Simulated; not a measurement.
# Bi2Cd2Be2Se4, a composed functional: a self-consistent calculation at fixed positions

Program: an electronic-structure code (development build), plane waves with its own PAW datasets. The cell is a known structure type with other elements put in, at an estimated volume. It was generated, and needn't be a real material.

## Input

Lengths are in Å, energies in eV and positions fractional. Keys for the starting density, mixing and convergence are left out.

```yaml
crystal:
  lattice:
    - [0.0, 3.816047, 0.0]
    - [6.217006, -1.908023, 0.0]
    - [0.14251, 0.0, -9.277764]
  atoms:
    - { symbol: Bi, position: [0.28679, 0.57358, 0.31286] }
    - { symbol: Bi, position: [0.71321, 0.42642, 0.68714] }
    - { symbol: Cd, position: [0.0, 0.0, 0.5] }
    - { symbol: Cd, position: [0.0, 0.0, 0.0] }
    - { symbol: Be, position: [0.36088, 0.72176, 0.9234] }
    - { symbol: Be, position: [0.63912, 0.27824, 0.0766] }
    - { symbol: Se, position: [0.92128, 0.84256, 0.25835] }
    - { symbol: Se, position: [0.07872, 0.15744, 0.74165] }
    - { symbol: Se, position: [0.35803, 0.71606, 0.55798] }
    - { symbol: Se, position: [0.64197, 0.28394, 0.44202] }
kpoints:
  mp_grid: { grid: [5, 3, 2], shift: [0.0, 0.0, 0.0] }
magnetization:
  spin_polarized: false
scf:
  occupations: { method: fermi_dirac }
  lower_state_search: "off"
hamiltonian:
  pseudopotentials: { kind: paw }
  xc: { exchange: { rpbe: 0.67, rpw86: 0.33 }, correlation: pbe }
basis:
  ecutwfc: 420
```

## Result

- Free energy: -63538.4608 eV per cell, -6353.8461 eV per atom (its zero depends on the PAW datasets)
- Energy extrapolated to zero smearing: -63538.4061 eV per cell
- Valence electrons: 138
- k-points at the start of the run: 16
- Spin: not polarised

Electrons near each atom are the smooth valence density's integral over a sphere (radii in Å: Bi 1.40, Cd 1.40, Be 1.31, Se 1.40). The spheres may overlap, only waves up to 11 Å⁻¹ are summed, and the values aren't ionic charges.

| Atom | Electrons |
|---|---|
| Bi 1 | 13.01 |
| Bi 2 | 13.01 |
| Cd 3 | 19.09 |
| Cd 4 | 18.84 |
| Be 5 | 1.21 |
| Be 6 | 1.21 |
| Se 7 | 15.35 |
| Se 8 | 15.35 |
| Se 9 | 15.35 |
| Se 10 | 15.35 |

Long-wave Fourier components of the smooth valence density, as its integral over the cell times exp(-iG·r), in electrons:

| h k l | d, Å | Re | Im |
|---|---|---|---|
| 0 0 1 | 9.278 | -37.6 | 0.00 |
| 0 1 0 | 6.216 | 22.7 | 0.00 |
| 0 1 1 | 5.201 | 34.3 | 0.00 |
| 0 1 -1 | 5.128 | -9.49 | 0.00 |
| 0 0 2 | 4.639 | 12.4 | 0.00 |
| 0 1 2 | 3.745 | 31.7 | 0.00 |
| 0 1 -2 | 3.691 | 18.4 | 0.00 |
| 1 0 0 | 3.648 | 31.0 | 0.00 |
| 1 -1 0 | 3.648 | 31.0 | 0.00 |
| 1 0 1 | 3.400 | 15.7 | 0.00 |
| 1 -1 -1 | 3.400 | 15.7 | 0.00 |
| 1 0 -1 | 3.390 | 11.4 | 0.00 |
| 1 -1 1 | 3.390 | 11.4 | 0.00 |
| 0 2 0 | 3.108 | 7.27 | 0.00 |

This state isn't known to be the ground state.
